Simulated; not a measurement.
# TlNiF4, PBE0: a self-consistent calculation at fixed positions

Program: an electronic-structure code (development build), plane waves with its own PAW datasets. The cell is a known structure type with other elements put in, at an estimated volume. It was generated, and needn't be a real material.

## Input

Lengths are in Å, energies in eV and positions fractional. Keys for the starting density, mixing and convergence are left out.

```yaml
crystal:
  lattice:
    - [3.596702, 0.0, 0.0]
    - [0.0, 3.596702, 0.0]
    - [0.0, 0.0, 6.332026]
  atoms:
    - { symbol: Tl, position: [0.0, 0.0, 0.0] }
    - { symbol: Ni, position: [0.5, 0.5, 0.5], spin: 2.0 }
    - { symbol: F, position: [0.5, 0.0, 0.5] }
    - { symbol: F, position: [0.0, 0.5, 0.5] }
    - { symbol: F, position: [0.5, 0.5, 0.21] }
    - { symbol: F, position: [0.5, 0.5, 0.79] }
kpoints:
  mp_grid: { grid: [5, 5, 3], shift: [0, 0, 0] }
magnetization:
  spin_polarized: true
scf:
  occupations: { method: fermi_dirac }
hamiltonian:
  pseudopotentials: { kind: paw }
  xc: pbe0
basis:
  ecutwfc: 420
```

## Result

- Free energy: -20514.9598 eV per cell, -3419.1600 eV per atom (its zero depends on the PAW datasets)
- Energy extrapolated to zero smearing: -20514.9597 eV per cell
- Valence electrons: 59
- k-points at the start of the run: 12
- Spin: collinear
- Total spin moment of the cell: about 1.0 μB

Electrons near each atom are the smooth valence density's integral over a sphere (radii in Å: Tl 1.40, Ni 1.38, F 0.96). The spheres may overlap, only waves up to 11 Å⁻¹ are summed, and the values aren't ionic charges. The spin moments are the program's own, from other spheres that don't overlap.

| Atom | Electrons | Spin moment, μB |
|---|---|---|
| Tl 1 | 11.09 | 0.00 |
| Ni 2 | 19.29 | 0.92 |
| F 3 | 6.85 | 0.06 |
| F 4 | 6.85 | 0.06 |
| F 5 | 6.71 | -0.04 |
| F 6 | 6.71 | -0.04 |

Long-wave Fourier components of the smooth valence density, as its integral over the cell times exp(-iG·r), in electrons:

| h k l | d, Å | Re | Im |
|---|---|---|---|
| 0 0 1 | 6.332 | -15.6 | 0.00 |
| 0 1 0 | 3.597 | -18.0 | 0.00 |
| 1 0 0 | 3.597 | -18.0 | 0.00 |
| 0 0 2 | 3.166 | 22.3 | 0.00 |
| 0 1 1 | 3.127 | 17.9 | 0.00 |
| 0 1 -1 | 3.127 | 17.9 | 0.00 |
| 1 0 1 | 3.127 | 17.9 | 0.00 |
| 1 0 -1 | 3.127 | 17.9 | 0.00 |
| 1 1 0 | 2.543 | 17.8 | 0.00 |
| 1 -1 0 | 2.543 | 17.8 | 0.00 |
| 0 1 2 | 2.377 | 1.79 | 0.00 |
| 0 1 -2 | 2.377 | 1.79 | 0.00 |
| 1 0 2 | 2.377 | 1.79 | 0.00 |
| 1 0 -2 | 2.377 | 1.79 | 0.00 |

This state isn't known to be the ground state.
